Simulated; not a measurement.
# Mn3Ru3As5Li2Be2, r2SCAN: a self-consistent calculation at fixed positions

Program: an electronic-structure code (development build), plane waves with its own PAW datasets. The cell is a stack of two films. It was generated, and needn't be a real material.

## Input

Lengths are in Å, energies in eV and positions fractional. Keys for the starting density, mixing and convergence are left out.

```yaml
crystal:
  lattice:
    - [6.522373, 0.090197, -0.119198]
    - [-0.052151, -3.627204, -0.072549]
    - [-0.187909, 0.197807, 9.984333]
  atoms:
    - { symbol: Mn, position: [0.460009, 0.413708, 0.486672] }
    - { symbol: Mn, position: [0.553048, 0.393908, 0.15753] }
    - { symbol: Mn, position: [0.073646, 0.406599, 0.259047] }
    - { symbol: Ru, position: [0.12512, 0.930023, 0.490807] }
    - { symbol: Ru, position: [0.740904, 0.912856, 0.345637] }
    - { symbol: Ru, position: [0.228129, 0.917778, 0.068226] }
    - { symbol: As, position: [0.86331, 0.431505, 0.501878] }
    - { symbol: As, position: [0.367784, 0.925322, 0.308031] }
    - { symbol: As, position: [0.860167, 0.904236, 0.119406] }
    - { symbol: As, position: [0.968576, 0.571254, 0.858996] }
    - { symbol: As, position: [0.414034, 0.067767, 0.67162] }
    - { symbol: Li, position: [0.547029, 0.562015, 0.853839] }
    - { symbol: Li, position: [0.834974, 0.090752, 0.668335] }
    - { symbol: Be, position: [0.191002, 0.066437, 0.862265] }
    - { symbol: Be, position: [0.18294, 0.569696, 0.663681] }
kpoints:
  mp_grid: { grid: [3, 5, 2], shift: [0.5, 0.0, 0.0] }
magnetization:
  spin_polarized: false
scf:
  occupations: { method: gaussian, width: 0.0257 }
  lower_state_search: "off"
hamiltonian:
  pseudopotentials: { kind: paw }
  xc: r2scan
basis:
  ecutwfc: 500
```

## Result

- Free energy: -54299.2716 eV per cell, -3619.9514 eV per atom (its zero depends on the PAW datasets)
- Energy extrapolated to zero smearing: -54299.2691 eV per cell
- Valence electrons: 178
- k-points at the start of the run: 16
- Spin: not polarised

Electrons near each atom are the smooth valence density's integral over a sphere (radii in Å: Mn 1.40, Ru 1.40, As 1.40, Li 1.40, Be 1.31). The spheres may overlap, only waves up to 11 Å⁻¹ are summed, and the values aren't ionic charges.

| Atom | Electrons |
|---|---|
| Mn 1 | 14.55 |
| Mn 2 | 14.17 |
| Mn 3 | 14.31 |
| Ru 4 | 15.40 |
| Ru 5 | 15.31 |
| Ru 6 | 15.09 |
| As 7 | 14.50 |
| As 8 | 14.50 |
| As 9 | 14.22 |
| As 10 | 14.13 |
| As 11 | 14.38 |
| Li 12 | 2.54 |
| Li 13 | 3.12 |
| Be 14 | 2.11 |
| Be 15 | 2.10 |

Long-wave Fourier components of the smooth valence density, as its integral over the cell times exp(-iG·r), in electrons:

| h k l | d, Å | Re | Im |
|---|---|---|---|
| 0 0 1 | 9.973 | -23.3 | -39.1 |
| 1 0 0 | 6.517 | 7.41 | -8.52 |
| 1 0 -1 | 5.553 | 6.11 | -1.31 |
| 1 0 1 | 5.363 | 13.7 | 2.40 |
| 0 0 2 | 4.987 | 3.76 | -6.67 |
| 1 0 -2 | 4.035 | 14.7 | -14.1 |
| 1 0 2 | 3.890 | 3.44 | 11.3 |
| 0 1 0 | 3.624 | 10.0 | 3.28 |
| 0 1 -1 | 3.451 | -4.30 | 21.3 |
| 0 1 1 | 3.362 | 3.83 | 3.67 |
| 0 0 3 | 3.324 | -23.3 | -5.94 |
| 2 0 0 | 3.258 | 14.5 | 19.9 |
| 1 -1 0 | 3.207 | -6.57 | -31.1 |
| 2 0 -1 | 3.133 | 8.24 | -21.5 |

This state isn't known to be the ground state.
